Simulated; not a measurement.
# SbRhSe, a composed functional: a self-consistent calculation at fixed positions

Program: an electronic-structure code (development build), plane waves with its own PAW datasets. The cell is a crystal's, with a point defect. It was generated, and needn't be a real material.

## Input

Lengths are in Å, energies in eV and positions fractional. Keys for the starting density, mixing and convergence are left out.

```yaml
crystal:
  lattice:
    - [-0.03718, 3.337757, 3.303795]
    - [3.280046, -0.014865, 3.28148]
    - [3.29567, 3.331065, -0.030489]
  atoms:
    - { symbol: Sb, position: [0.008132, 0.013833, 0.019748] }
    - { symbol: Rh, position: [0.201696, 0.262843, 0.166251] }
    - { symbol: Se, position: [0.536639, 0.53181, 0.455064] }
kpoints:
  mp_grid: { grid: [5, 5, 5], shift: [0.0, 0.5, 0.0] }
magnetization:
  spin_polarized: false
scf:
  occupations: { method: gaussian, width: 0.0611 }
  lower_state_search: "off"
hamiltonian:
  pseudopotentials: { kind: paw }
  xc: { exchange: { rpbe: 0.31, rpw86: 0.69 }, correlation: pbesol }
basis:
  ecutwfc: 420
```

## Result

- Free energy: -18475.5739 eV per cell, -6158.5246 eV per atom (its zero depends on the PAW datasets)
- Energy extrapolated to zero smearing: -18475.5727 eV per cell
- Valence electrons: 48
- k-points at the start of the run: 63
- Spin: not polarised

Electrons near each atom are the smooth valence density's integral over a sphere (radii in Å: Sb 1.40, Rh 1.40, Se 1.40). The spheres may overlap, only waves up to 11 Å⁻¹ are summed, and the values aren't ionic charges.

| Atom | Electrons |
|---|---|
| Sb 1 | 13.18 |
| Rh 2 | 16.34 |
| Se 3 | 14.87 |

Long-wave Fourier components of the smooth valence density, as its integral over the cell times exp(-iG·r), in electrons:

| h k l | d, Å | Re | Im |
|---|---|---|---|
| 1 0 0 | 3.858 | 2.24 | -9.85 |
| 0 0 1 | 3.847 | 4.91 | -15.7 |
| 0 1 0 | 3.823 | -2.71 | -11.1 |
| 1 1 1 | 3.800 | -10.8 | 8.34 |
| 1 0 1 | 3.342 | 13.2 | -9.67 |
| 1 1 0 | 3.308 | 8.59 | -8.72 |
| 0 1 1 | 3.306 | 10.3 | -6.06 |
| 1 -1 0 | 2.358 | 24.0 | 3.16 |
| 1 0 -1 | 2.357 | 23.2 | -5.78 |
| 0 1 -1 | 2.354 | 22.0 | -8.73 |
| 2 1 1 | 2.348 | 19.0 | 1.86 |
| 1 1 2 | 2.343 | 17.7 | 6.56 |
| 1 2 1 | 2.320 | 21.2 | -0.21 |
| 2 0 1 | 2.017 | -8.13 | 2.81 |

This state isn't known to be the ground state.
